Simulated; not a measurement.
# PdCr3N, a composed functional: a self-consistent calculation at fixed positions

Program: an electronic-structure code (development build), plane waves with its own PAW datasets. The cell is a known structure type with other elements put in, then strained and with its atoms displaced. It was generated, and needn't be a real material.

## Input

Lengths are in Å, energies in eV and positions fractional. Keys for the starting density, mixing and convergence are left out.

```yaml
crystal:
  lattice:
    - [3.860212, -0.010316, -0.022708]
    - [-0.010316, 3.88393, -0.011162]
    - [-0.022708, -0.011162, 3.844904]
  atoms:
    - { symbol: Pd, position: [0.017711, 0.972732, 0.996851] }
    - { symbol: Cr, position: [0.992311, 0.509011, 0.505111] }
    - { symbol: Cr, position: [0.485081, 0.981748, 0.488688] }
    - { symbol: Cr, position: [0.492687, 0.497374, 0.997275] }
    - { symbol: "N", position: [0.539534, 0.496642, 0.52378] }
kpoints:
  mp_grid: { grid: [3, 3, 3], shift: [0, 0, 0] }
magnetization:
  spin_polarized: false
scf:
  occupations: { method: fermi_dirac, width: 0.0982 }
hamiltonian:
  pseudopotentials: { kind: paw }
  xc:
    exchange: hjs_pbesol
    correlation: pbesol
    exx: { coeff: 0.34, omega: 0.287 }
basis:
  ecutwfc: 420
```

## Result

The hybrid ran on the mesh above. Its free energy and density were then corrected to a 5×5×5 mesh, by adding the change that a PBEsol run showed between the two meshes.

- Free energy: -17388.2706 eV per cell, -3477.6541 eV per atom (its zero depends on the PAW datasets)
- Valence electrons: 65
- k-points at the start of the run: 14
- Spin: not polarised

Electrons near each atom are the smooth valence density's integral over a sphere (radii in Å: Pd 1.40, Cr 1.40, N 1.02). The spheres may overlap, only waves up to 11 Å⁻¹ are summed, and the values aren't ionic charges.

| Atom | Electrons |
|---|---|
| Pd 1 | 17.57 |
| Cr 2 | 14.16 |
| Cr 3 | 13.93 |
| Cr 4 | 14.04 |
| N 5 | 5.37 |

Long-wave Fourier components of the smooth valence density, as its integral over the cell times exp(-iG·r), in electrons:

| h k l | d, Å | Re | Im |
|---|---|---|---|
| 0 1 0 | 3.884 | -1.11 | 3.98 |
| 1 0 0 | 3.860 | -0.76 | -1.57 |
| 0 0 1 | 3.845 | -0.78 | 0.61 |
| 1 -1 0 | 2.745 | 4.54 | -4.34 |
| 0 1 -1 | 2.740 | 4.87 | 1.56 |
| 1 0 -1 | 2.740 | 4.94 | -2.49 |
| 1 1 0 | 2.731 | 5.09 | -1.29 |
| 0 1 1 | 2.724 | 4.90 | -1.07 |
| 1 0 1 | 2.708 | 4.56 | -1.47 |
| 1 1 -1 | 2.239 | 28.0 | 2.06 |
| 1 -1 -1 | 2.239 | 27.6 | -1.84 |
| 1 -1 1 | 2.230 | 27.8 | 0.05 |
| 1 1 1 | 2.213 | 27.5 | 3.90 |
| 0 2 0 | 1.942 | 27.5 | 3.41 |

This state isn't known to be the ground state.
